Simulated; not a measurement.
# Pb2Sb2O4Cl2, RPBE: a self-consistent calculation at fixed positions

Program: an electronic-structure code (development build), plane waves with its own PAW datasets. The cell is a known structure type with other elements put in, at an estimated volume, with no exact symmetry. It was generated, and needn't be a real material.

## Input

Lengths are in Å, energies in eV and positions fractional. Keys for the starting density, mixing and convergence are left out.

```yaml
crystal:
  lattice:
    - [5.57960116, -0.00831886, 0.00881648]
    - [2.79889115, -6.12758014, 0.01248721]
    - [-0.00857263, 0.00718879, -5.48490774]
  atoms:
    - { symbol: Pb, position: [0.384192, 0.239774, 0.748268] }
    - { symbol: Pb, position: [0.615008, 0.761435, 0.246811] }
    - { symbol: Sb, position: [0.085847, 0.840286, 0.753145] }
    - { symbol: Sb, position: [0.908636, 0.161251, 0.250469] }
    - { symbol: O, position: [0.221848, 0.000686, 0.005294] }
    - { symbol: O, position: [0.786232, 0.006178, 0.500837] }
    - { symbol: O, position: [0.788017, 0.999504, 0.999215] }
    - { symbol: O, position: [0.22954, 0.003249, 0.505805] }
    - { symbol: Cl, position: [0.740803, 0.501634, 0.737328] }
    - { symbol: Cl, position: [0.257804, 0.487014, 0.247964] }
kpoints:
  mp_grid: { grid: [4, 3, 4], shift: [0.0, 0.5, 0.5] }
magnetization:
  spin_polarized: false
scf:
  occupations: { method: fermi_dirac }
  lower_state_search: "off"
hamiltonian:
  pseudopotentials: { kind: paw }
  xc: rpbe
basis:
  ecutwfc: 420
```

## Result

- Free energy: -41275.3612 eV per cell, -4127.5361 eV per atom (its zero depends on the PAW datasets)
- Energy extrapolated to zero smearing: -41275.3612 eV per cell
- Valence electrons: 96
- k-points at the start of the run: 24
- Spin: not polarised

Electrons near each atom are the smooth valence density's integral over a sphere (radii in Å: Pb 1.40, Sb 1.40, O 0.95, Cl 1.28). The spheres may overlap, only waves up to 11 Å⁻¹ are summed, and the values aren't ionic charges.

| Atom | Electrons |
|---|---|
| Pb 1 | 11.79 |
| Pb 2 | 11.78 |
| Sb 3 | 13.26 |
| Sb 4 | 13.30 |
| O 5 | 5.71 |
| O 6 | 5.74 |
| O 7 | 5.75 |
| O 8 | 5.69 |
| Cl 9 | 6.21 |
| Cl 10 | 6.21 |

Long-wave Fourier components of the smooth valence density, as its integral over the cell times exp(-iG·r), in electrons:

| h k l | d, Å | Re | Im |
|---|---|---|---|
| 0 1 0 | 6.123 | 25.6 | -0.86 |
| 0 0 1 | 5.485 | -0.08 | 0.06 |
| 1 1 0 | 5.083 | 10.4 | 0.04 |
| 1 0 0 | 5.072 | 7.73 | 0.12 |
| 0 1 -1 | 4.091 | 0.09 | 0.70 |
| 0 1 1 | 4.080 | 0.78 | 0.86 |
| 1 1 -1 | 3.736 | 12.9 | 0.14 |
| 1 0 -1 | 3.727 | -13.3 | -0.49 |
| 1 1 1 | 3.721 | -12.4 | 0.70 |
| 1 0 1 | 3.720 | 14.1 | -0.17 |
| 1 2 0 | 3.299 | 16.5 | -0.30 |
| 1 -1 0 | 3.290 | 14.2 | -0.08 |
| 0 2 0 | 3.062 | 2.57 | 0.16 |
| 1 2 -1 | 2.832 | 33.9 | 0.39 |

This state isn't known to be the ground state.
